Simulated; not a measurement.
# Si4Hf2, PBE: a self-consistent calculation at fixed positions

Program: an electronic-structure code (development build), plane waves with its own PAW datasets. The cell is strained, with displaced atoms. It was generated, and needn't be a real material.

## Input

Lengths are in Å, energies in eV and positions fractional. Keys for the starting density, mixing and convergence are left out.

```yaml
crystal:
  lattice:
    - [3.738016, 0.042537, -0.027073]
    - [1.784617, -7.448515, -0.155432]
    - [0.026844, -0.070919, -3.560678]
  atoms:
    - { symbol: Si, position: [0.47391, 0.100889, 0.854118] }
    - { symbol: Si, position: [0.517871, 0.89518, 0.261789] }
    - { symbol: Hf, position: [0.083507, 0.779254, 0.739298] }
    - { symbol: Hf, position: [0.938597, 0.190062, 0.233967] }
    - { symbol: Si, position: [0.728192, 0.512012, 0.70929] }
    - { symbol: Si, position: [0.255651, 0.535356, 0.266777] }
kpoints:
  mp_grid: { grid: [5, 3, 5], shift: [0.0, 0.0, 0.0] }
magnetization:
  spin_polarized: false
scf:
  occupations: { method: fermi_dirac }
  lower_state_search: "off"
hamiltonian:
  pseudopotentials: { kind: paw }
  xc: pbe
basis:
  ecutwfc: 420
```

## Result

- Free energy: -33987.0540 eV per cell, -5664.5090 eV per atom (its zero depends on the PAW datasets)
- Energy extrapolated to zero smearing: -33987.0351 eV per cell
- Valence electrons: 68
- k-points at the start of the run: 38
- Spin: not polarised

Electrons near each atom are the smooth valence density's integral over a sphere (radii in Å: Si 1.40, Hf 1.40). The spheres may overlap, only waves up to 11 Å⁻¹ are summed, and the values aren't ionic charges.

| Atom | Electrons |
|---|---|
| Si 1 | 4.00 |
| Si 2 | 3.89 |
| Hf 3 | 24.31 |
| Hf 4 | 24.17 |
| Si 5 | 3.50 |
| Si 6 | 3.60 |

Long-wave Fourier components of the smooth valence density, as its integral over the cell times exp(-iG·r), in electrons:

| h k l | d, Å | Re | Im |
|---|---|---|---|
| 0 1 0 | 7.464 | 12.0 | 2.33 |
| 0 2 0 | 3.732 | -28.5 | -7.47 |
| 1 0 0 | 3.645 | 31.3 | -2.61 |
| 1 1 0 | 3.606 | 23.6 | 0.59 |
| 0 0 1 | 3.558 | 0.99 | -0.27 |
| 0 1 1 | 3.262 | -31.6 | -7.25 |
| 0 1 -1 | 3.164 | 34.3 | 0.03 |
| 1 -1 0 | 3.022 | -7.60 | 0.94 |
| 1 2 0 | 2.955 | -19.4 | -2.19 |
| 0 2 1 | 2.627 | -15.7 | -5.24 |
| 1 1 1 | 2.564 | -22.2 | -2.19 |
| 1 0 1 | 2.553 | 12.6 | 0.19 |
| 1 0 -1 | 2.539 | -12.2 | 1.70 |
| 0 2 -1 | 2.526 | 14.8 | 1.31 |

This state isn't known to be the ground state.
